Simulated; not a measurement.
# Mg2I4O2, r2SCAN: a self-consistent calculation at fixed positions

Program: an electronic-structure code (development build), plane waves with its own PAW datasets. The cell is a known structure type with other elements put in, at an estimated volume. It was generated, and needn't be a real material.

## Input

Lengths are in Å, energies in eV and positions fractional. Keys for the starting density, mixing and convergence are left out.

```yaml
crystal:
  lattice:
    - [0.0, 3.846956, 0.0]
    - [7.621112, -1.923478, 0.0]
    - [1.967268, 0.0, -7.171434]
  atoms:
    - { symbol: Mg, position: [0.00031, 0.00062, 0.7074] }
    - { symbol: Mg, position: [0.99969, 0.99938, 0.2926] }
    - { symbol: I, position: [0.12782, 0.25564, 0.9322] }
    - { symbol: I, position: [0.87218, 0.74436, 0.0678] }
    - { symbol: I, position: [0.15473, 0.30946, 0.4143] }
    - { symbol: I, position: [0.84527, 0.69054, 0.5857] }
    - { symbol: O, position: [0.4977, 0.9954, 0.707] }
    - { symbol: O, position: [0.5023, 0.0046, 0.293] }
kpoints:
  mp_grid: { grid: [5, 3, 3], shift: [0.5, 0.0, 0.5] }
magnetization:
  spin_polarized: false
scf:
  occupations: { method: gaussian, width: 0.034 }
  lower_state_search: "off"
hamiltonian:
  pseudopotentials: { kind: paw }
  xc: r2scan
basis:
  ecutwfc: 500
```

## Result

- Free energy: -35101.0626 eV per cell, -4387.6328 eV per atom (its zero depends on the PAW datasets)
- Energy extrapolated to zero smearing: -35101.0590 eV per cell
- Valence electrons: 100
- k-points at the start of the run: 23
- Spin: not polarised

Electrons near each atom are the smooth valence density's integral over a sphere (radii in Å: Mg 1.40, I 1.40, O 0.95). The spheres may overlap, only waves up to 11 Å⁻¹ are summed, and the values aren't ionic charges.

| Atom | Electrons |
|---|---|
| Mg 1 | 9.61 |
| Mg 2 | 9.61 |
| I 3 | 15.00 |
| I 4 | 15.00 |
| I 5 | 15.03 |
| I 6 | 15.03 |
| O 7 | 5.54 |
| O 8 | 5.54 |

Long-wave Fourier components of the smooth valence density, as its integral over the cell times exp(-iG·r), in electrons:

| h k l | d, Å | Re | Im |
|---|---|---|---|
| 0 1 0 | 7.350 | 17.7 | 0.00 |
| 0 0 1 | 7.171 | -6.31 | 0.00 |
| 0 1 1 | 5.985 | -1.64 | 0.00 |
| 0 1 -1 | 4.565 | 2.11 | 0.00 |
| 1 0 0 | 3.722 | 35.0 | 0.00 |
| 1 -1 0 | 3.722 | 35.0 | 0.00 |
| 0 2 1 | 3.691 | -6.16 | 0.00 |
| 0 2 0 | 3.675 | -15.2 | 0.00 |
| 0 1 2 | 3.622 | 10.4 | 0.00 |
| 0 0 2 | 3.586 | 4.53 | 0.00 |
| 1 0 1 | 3.398 | -0.67 | 0.00 |
| 1 -1 -1 | 3.398 | -0.66 | 0.00 |
| 1 0 -1 | 3.216 | 4.37 | 0.00 |
| 1 -1 1 | 3.216 | 4.37 | 0.00 |

This state isn't known to be the ground state.
